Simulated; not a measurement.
# Mg2Li2O6, a composed functional: a self-consistent calculation at fixed positions

Program: an electronic-structure code (development build), plane waves with its own PAW datasets. The cell is a known structure type with other elements put in, at an estimated volume. It was generated, and needn't be a real material.

## Input

Lengths are in Å, energies in eV and positions fractional. Keys for the starting density, mixing and convergence are left out.

```yaml
crystal:
  lattice:
    - [2.292546, -4.436986, 0.0]
    - [2.292546, -1.626224, -4.128226]
    - [5.439926, 0.0, 0.0]
  atoms:
    - { symbol: Mg, position: [0.642, 0.642, 0.074] }
    - { symbol: Mg, position: [0.358, 0.358, 0.926] }
    - { symbol: Li, position: [0.858, 0.858, 0.426] }
    - { symbol: Li, position: [0.142, 0.142, 0.574] }
    - { symbol: O, position: [0.055, 0.75, 0.75] }
    - { symbol: O, position: [0.445, 0.055, 0.75] }
    - { symbol: O, position: [0.75, 0.445, 0.75] }
    - { symbol: O, position: [0.945, 0.25, 0.25] }
    - { symbol: O, position: [0.555, 0.945, 0.25] }
    - { symbol: O, position: [0.25, 0.555, 0.25] }
kpoints:
  mp_grid: { grid: [4, 4, 4], shift: [0.0, 0.0, 0.0] }
magnetization:
  spin_polarized: false
scf:
  occupations: { method: tetrahedron }
  lower_state_search: "off"
hamiltonian:
  pseudopotentials: { kind: paw }
  xc: { exchange: r2scan, correlation: pbe }
basis:
  ecutwfc: 500
```

## Result

- Free energy: -7666.3760 eV per cell, -766.6376 eV per atom (its zero depends on the PAW datasets)
- Valence electrons: 62
- k-points at the start of the run: 14
- Spin: not polarised

Electrons near each atom are the smooth valence density's integral over a sphere (radii in Å: Mg 1.40, Li 1.40, O 0.95). The spheres may overlap, only waves up to 11 Å⁻¹ are summed, and the values aren't ionic charges.

| Atom | Electrons |
|---|---|
| Mg 1 | 10.14 |
| Mg 2 | 10.14 |
| Li 3 | 3.85 |
| Li 4 | 3.85 |
| O 5 | 5.48 |
| O 6 | 5.48 |
| O 7 | 5.48 |
| O 8 | 5.48 |
| O 9 | 5.48 |
| O 10 | 5.48 |

Long-wave Fourier components of the smooth valence density, as its integral over the cell times exp(-iG·r), in electrons:

| h k l | d, Å | Re | Im |
|---|---|---|---|
| 0 0 1 | 4.613 | 10.7 | 0.00 |
| 0 1 0 | 4.128 | -7.29 | 0.00 |
| 1 0 0 | 4.128 | -7.29 | 0.00 |
| 1 1 1 | 4.128 | -7.29 | 0.00 |
| 0 1 1 | 3.668 | -7.34 | 0.00 |
| 1 1 0 | 3.668 | -7.34 | 0.00 |
| 1 0 1 | 3.668 | -7.34 | 0.00 |
| 1 0 -1 | 2.702 | -13.1 | 0.00 |
| 1 1 2 | 2.702 | -13.1 | 0.00 |
| 0 1 -1 | 2.702 | -13.1 | 0.00 |
| 1 2 1 | 2.497 | 5.37 | 0.00 |
| 1 -1 0 | 2.497 | 5.37 | 0.00 |
| 2 1 1 | 2.497 | 5.37 | 0.00 |
| 1 0 2 | 2.331 | 2.28 | 0.00 |

This state isn't known to be the ground state.
